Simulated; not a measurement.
# CrAs, PBE +U: a self-consistent calculation at fixed positions

Program: an electronic-structure code (development build), plane waves with its own PAW datasets. The cell is a known structure type with other elements put in, at an estimated volume. It was generated, and needn't be a real material.

## Input

Lengths are in Å, energies in eV and positions fractional. Keys for the starting density, mixing and convergence are left out.

```yaml
crystal:
  lattice:
    - [0.0, 2.8298772, 2.8298772]
    - [2.8298772, 0.0, 2.8298772]
    - [2.8298772, 2.8298772, 0.0]
  atoms:
    - { symbol: Cr, position: [0.0, 0.0, 0.0], spin: 3.0 }
    - { symbol: As, position: [0.25, 0.25, 0.25] }
kpoints:
  mp_grid: { grid: [6, 6, 6], shift: [0.0, 0.0, 0.0] }
magnetization:
  spin_polarized: true
scf:
  occupations: { method: fermi_dirac, width: 0.0297 }
hamiltonian:
  pseudopotentials: { kind: paw }
  xc: pbe
  hubbard:
    projectors: all-electron-ortho-atomic
    sites: [{ species: Cr, l: d, u_eff: 5.9 }]
basis:
  ecutwfc: 420
```

## Result

- Free energy: -8230.4168 eV per cell, -4115.2084 eV per atom (its zero depends on the PAW datasets)
- Energy extrapolated to zero smearing: -8230.4153 eV per cell
- Valence electrons: 29
- k-points at the start of the run: 16
- Spin: collinear
- Total spin moment of the cell: about 3.0 μB

Electrons near each atom are the smooth valence density's integral over a sphere (radii in Å: Cr 1.40, As 1.40). The spheres may overlap, only waves up to 11 Å⁻¹ are summed, and the values aren't ionic charges. The spin moments are the program's own, from other spheres that don't overlap.

| Atom | Electrons | Spin moment, μB |
|---|---|---|
| Cr 1 | 13.27 | 3.53 |
| As 2 | 14.22 | -0.58 |

Eigenvalues of the Hubbard occupation matrices (spin up; spin down):

- Cr 1 3d: 0.88 0.88 0.88 0.96 0.96; 0.04 0.04 0.09 0.09 0.09

Long-wave Fourier components of the smooth valence density, as the integral over the cell of the density times exp(-iG·r), in electrons:

| h k l | d, Å | Re | Im |
|---|---|---|---|
| 0 1 0 | 3.268 | 9.88 | -10.6 |
| 1 0 0 | 3.268 | 9.88 | -10.6 |
| 0 0 1 | 3.268 | 9.88 | -10.6 |
| 1 1 1 | 3.268 | 9.88 | 10.6 |
| 0 1 1 | 2.830 | -0.62 | 0.00 |
| 1 0 1 | 2.830 | -0.62 | 0.00 |
| 1 1 0 | 2.830 | -0.62 | 0.00 |
| 0 1 -1 | 2.001 | 13.9 | 0.00 |
| 1 0 -1 | 2.001 | 13.9 | 0.00 |
| 1 1 2 | 2.001 | 13.9 | 0.00 |
| 1 2 1 | 2.001 | 13.9 | 0.00 |
| 1 -1 0 | 2.001 | 13.9 | 0.00 |
| 2 1 1 | 2.001 | 13.9 | 0.00 |
| 0 2 1 | 1.706 | 5.52 | 5.94 |

This state isn't known to be the ground state.
